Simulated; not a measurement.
# SrFeO2, a composed functional: a self-consistent calculation at fixed positions

Program: an electronic-structure code (development build), plane waves with its own PAW datasets. The cell matches entry 4124111 of the Crystallography Open Database, at 1.042 times its volume per atom.

## Input

Lengths are in Å, energies in eV and positions fractional. Keys for the starting density, mixing and convergence are left out.

```yaml
crystal:
  lattice:
    - [4.046399, 0.0, 0.0]
    - [0.0, 4.046399, 0.0]
    - [0.0, 0.0, 3.522982]
  atoms:
    - { symbol: Sr, position: [0.5, 0.5, 0.5] }
    - { symbol: Fe, position: [0.0, 0.0, 0.0] }
    - { symbol: O, position: [0.5, 0.0, 0.0] }
    - { symbol: O, position: [0.0, 0.5, 0.0] }
kpoints:
  mp_grid: { grid: [3, 3, 3], shift: [0, 0, 0] }
magnetization:
  spin_polarized: false
scf:
  occupations: { method: fermi_dirac, width: 0.091 }
hamiltonian:
  pseudopotentials: { kind: paw }
  xc:
    exchange: pbe
    correlation: pbe
    exx: [{ coeff: 0.169, omega: 0.912 }, { coeff: 0.125 }]
basis:
  ecutwfc: 420
```

## Result

The hybrid ran on the mesh above. Its free energy and density were then corrected to a 5×5×5 mesh, by adding the change that a PBE run showed between the two meshes.

- Free energy: -9160.5773 eV per cell, -2290.1443 eV per atom (its zero depends on the PAW datasets)
- Valence electrons: 38
- k-points at the start of the run: 6
- Spin: not polarised

Electrons near each atom are the smooth valence density's integral over a sphere (radii in Å: Sr 1.40, Fe 1.40, O 0.95). The spheres may overlap, only waves up to 11 Å⁻¹ are summed, and the values aren't ionic charges.

| Atom | Electrons |
|---|---|
| Sr 1 | 8.07 |
| Fe 2 | 15.71 |
| O 3 | 5.63 |
| O 4 | 5.63 |

Long-wave Fourier components of the smooth valence density, as its integral over the cell times exp(-iG·r), in electrons:

| h k l | d, Å | Re | Im |
|---|---|---|---|
| 0 1 0 | 4.046 | 6.74 | 0.00 |
| 1 0 0 | 4.046 | 6.74 | 0.00 |
| 0 0 1 | 3.523 | 16.6 | 0.00 |
| 1 1 0 | 2.861 | 6.76 | 0.00 |
| 1 -1 0 | 2.861 | 6.76 | 0.00 |
| 0 1 1 | 2.657 | 14.5 | 0.00 |
| 0 1 -1 | 2.657 | 14.5 | 0.00 |
| 1 0 1 | 2.657 | 14.5 | 0.00 |
| 1 0 -1 | 2.657 | 14.5 | 0.00 |
| 1 1 1 | 2.221 | -0.57 | 0.00 |
| 1 1 -1 | 2.221 | -0.57 | 0.00 |
| 1 -1 1 | 2.221 | -0.57 | 0.00 |
| 1 -1 -1 | 2.221 | -0.57 | 0.00 |
| 0 2 0 | 2.023 | 17.0 | 0.00 |

A later search on this cell and these settings reached a state 108 meV per atom lower, so the state above isn't the ground state.
